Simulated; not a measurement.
# La2Au, r2SCAN +U: a self-consistent calculation at fixed positions

Program: an electronic-structure code (development build), plane waves with its own PAW datasets. The cell is a known structure type with other elements put in, at an estimated volume. It was generated, and needn't be a real material.

## Input

Lengths are in Å, energies in eV and positions fractional. Keys for the starting density, mixing and convergence are left out.

```yaml
crystal:
  lattice:
    - [0.0, 3.658253, 0.0]
    - [3.658253, 0.0, 0.0]
    - [1.829127, 1.829127, -6.570397]
  atoms:
    - { symbol: La, position: [0.34, 0.34, 0.32] }
    - { symbol: La, position: [0.66, 0.66, 0.68] }
    - { symbol: Au, position: [0.0, 0.0, 0.0] }
kpoints:
  mp_grid: { grid: [5, 5, 3], shift: [0.0, 0.0, 0.5] }
magnetization:
  spin_polarized: false
scf:
  occupations: { method: fermi_dirac }
  lower_state_search: "off"
hamiltonian:
  pseudopotentials: { kind: paw }
  xc: r2scan
  hubbard:
    projectors: all-electron-ortho-atomic
    sites: [{ species: Au, l: d, u_eff: 2.71 }]
basis:
  ecutwfc: 500
```

## Result

- Free energy: -25693.7719 eV per cell, -8564.5906 eV per atom (its zero depends on the PAW datasets)
- Energy extrapolated to zero smearing: -25693.7189 eV per cell
- Valence electrons: 41
- k-points at the start of the run: 24
- Spin: not polarised

Electrons near each atom are the smooth valence density's integral over a sphere (radii in Å: La 1.40, Au 1.40). The spheres may overlap, only waves up to 11 Å⁻¹ are summed, and the values aren't ionic charges.

| Atom | Electrons |
|---|---|
| La 1 | 8.28 |
| La 2 | 8.28 |
| Au 3 | 17.87 |

Eigenvalues of the Hubbard occupation matrices (for one spin):

- Au 3 5d: 0.96 0.96 0.97 0.97 0.98

Long-wave Fourier components of the smooth valence density, as the integral over the cell of the density times exp(-iG·r), in electrons:

| h k l | d, Å | Re | Im |
|---|---|---|---|
| 0 0 1 | 6.570 | 9.74 | 0.00 |
| 0 1 0 | 3.524 | 7.99 | 0.00 |
| 1 0 0 | 3.524 | 7.99 | 0.00 |
| 0 1 1 | 3.524 | 7.99 | 0.00 |
| 1 0 1 | 3.524 | 7.99 | 0.00 |
| 0 0 2 | 3.285 | 6.89 | 0.00 |
| 0 1 -1 | 2.808 | 18.0 | 0.00 |
| 1 0 2 | 2.808 | 18.0 | 0.00 |
| 1 0 -1 | 2.808 | 18.0 | 0.00 |
| 0 1 2 | 2.808 | 18.0 | 0.00 |
| 1 1 1 | 2.587 | 16.0 | 0.00 |
| 1 -1 0 | 2.587 | 16.0 | 0.00 |
| 1 1 0 | 2.407 | 7.18 | 0.00 |
| 1 -1 1 | 2.407 | 7.19 | 0.00 |

This state isn't known to be the ground state.
